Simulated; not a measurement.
# Fe, PBE: a self-consistent calculation at fixed positions

Program: an electronic-structure code (development build), plane waves with its own PAW datasets. The system is an isolated atom, molecule or cluster in a periodic box.

## Input

Lengths are in Å, energies in eV and positions fractional. Keys for the starting density, mixing and convergence are left out.

```yaml
crystal:
  lattice:
    - [7.011959, 0.0, 0.0]
    - [0.0, 8.084127, 0.0]
    - [0.0, 0.0, 5.922522]
  atoms:
    - { symbol: Fe, position: [0.478164, 0.750206, 0.860583] }
kpoints:
  mp_grid: { grid: [1, 1, 1], shift: [0.0, 0.0, 0.0] }
magnetization:
  spin_polarized: false
scf:
  occupations: { method: fermi_dirac }
  lower_state_search: "off"
hamiltonian:
  pseudopotentials: { kind: paw }
  xc: pbe
basis:
  ecutwfc: 420
```

## Result

- Free energy: -4473.2125 eV per cell, -4473.2125 eV per atom (its zero depends on the PAW datasets)
- Energy extrapolated to zero smearing: -4472.8320 eV per cell
- Valence electrons: 16
- k-points at the start of the run: 1
- Spin: not polarised

Electrons near each atom are the smooth valence density's integral over a sphere (radii in Å: Fe 1.40). The spheres may overlap, only waves up to 11 Å⁻¹ are summed, and the values aren't ionic charges.

| Atom | Electrons |
|---|---|
| Fe 1 | 14.75 |

Long-wave Fourier components of the smooth valence density, as its integral over the cell times exp(-iG·r), in electrons:

| h k l | d, Å | Re | Im |
|---|---|---|---|
| 0 1 0 | 8.084 | 0.02 | 15.1 |
| 1 0 0 | 7.012 | -14.6 | -2.02 |
| 0 0 1 | 5.923 | 9.15 | 11.0 |
| 1 1 0 | 5.297 | 1.90 | -13.9 |
| 1 -1 0 | 5.297 | -1.94 | 13.9 |
| 0 1 1 | 4.778 | -10.5 | 8.74 |
| 0 1 -1 | 4.778 | 10.5 | 8.71 |
| 1 0 1 | 4.525 | -7.10 | -11.4 |
| 1 0 -1 | 4.525 | -9.92 | 9.04 |
| 0 2 0 | 4.042 | -13.0 | 0.03 |
| 1 1 1 | 3.948 | 10.9 | -6.82 |
| 1 1 -1 | 3.948 | -8.67 | -9.49 |
| 1 -1 1 | 3.948 | -10.9 | 6.79 |
| 1 -1 -1 | 3.948 | 8.64 | 9.51 |

This state isn't known to be the ground state.
